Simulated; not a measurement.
# GeHgAg2Se4, PBE: a self-consistent calculation at fixed positions

Program: an electronic-structure code (development build), plane waves with its own PAW datasets. The cell is a known structure type with other elements put in, at an estimated volume. It was generated, and needn't be a real material.

## Input

Lengths are in Å, energies in eV and positions fractional. Keys for the starting density, mixing and convergence are left out.

```yaml
crystal:
  lattice:
    - [-3.441782, 3.541748, 4.024515]
    - [3.441782, -3.541748, 4.024515]
    - [3.441782, 3.541748, -4.024515]
  atoms:
    - { symbol: Ge, position: [0.5, 0.5, 0.0] }
    - { symbol: Hg, position: [0.0, 0.0, 0.0] }
    - { symbol: Ag, position: [0.7092, 0.2092, 0.5] }
    - { symbol: Ag, position: [0.2908, 0.7908, 0.5] }
    - { symbol: Se, position: [0.85125, 0.85325, 0.384] }
    - { symbol: Se, position: [0.46925, 0.46725, 0.616] }
    - { symbol: Se, position: [0.14875, 0.53275, 0.002] }
    - { symbol: Se, position: [0.53075, 0.14675, 0.998] }
kpoints:
  mp_grid: { grid: [4, 4, 4], shift: [0.0, 0.0, 0.0] }
magnetization:
  spin_polarized: false
scf:
  occupations: { method: fermi_dirac }
  lower_state_search: "off"
hamiltonian:
  pseudopotentials: { kind: paw }
  xc: pbe
basis:
  ecutwfc: 420
```

## Result

- Free energy: -55166.1758 eV per cell, -6895.7720 eV per atom (its zero depends on the PAW datasets)
- Energy extrapolated to zero smearing: -55166.1235 eV per cell
- Valence electrons: 136
- k-points at the start of the run: 18
- Spin: not polarised

Electrons near each atom are the smooth valence density's integral over a sphere (radii in Å: Ge 1.40, Hg 1.40, Ag 1.40, Se 1.40). The spheres may overlap, only waves up to 11 Å⁻¹ are summed, and the values aren't ionic charges.

| Atom | Electrons |
|---|---|
| Ge 1 | 13.39 |
| Hg 2 | 18.38 |
| Ag 3 | 18.02 |
| Ag 4 | 18.02 |
| Se 5 | 15.06 |
| Se 6 | 15.06 |
| Se 7 | 15.06 |
| Se 8 | 15.06 |

Long-wave Fourier components of the smooth valence density, as its integral over the cell times exp(-iG·r), in electrons:

| h k l | d, Å | Re | Im |
|---|---|---|---|
| 0 1 -1 | 5.318 | -14.2 | 0.00 |
| 1 0 0 | 5.318 | -14.2 | 0.00 |
| 0 1 0 | 5.231 | 2.81 | 0.00 |
| 1 0 -1 | 5.231 | 2.81 | 0.00 |
| 0 0 1 | 4.937 | 3.10 | 0.00 |
| 1 -1 0 | 4.937 | 3.10 | 0.00 |
| 1 1 -1 | 4.024 | -21.5 | 0.00 |
| 1 -1 1 | 3.542 | 17.3 | 0.00 |
| 1 -1 -1 | 3.442 | 16.1 | 0.00 |
| 0 2 -1 | 3.119 | 42.8 | -35.2 |
| 1 1 0 | 3.119 | 42.8 | 35.2 |
| 1 1 -2 | 3.119 | 42.8 | 35.2 |
| 2 0 -1 | 3.119 | 42.8 | -35.2 |
| 1 0 1 | 2.933 | 15.0 | -23.0 |

This state isn't known to be the ground state.
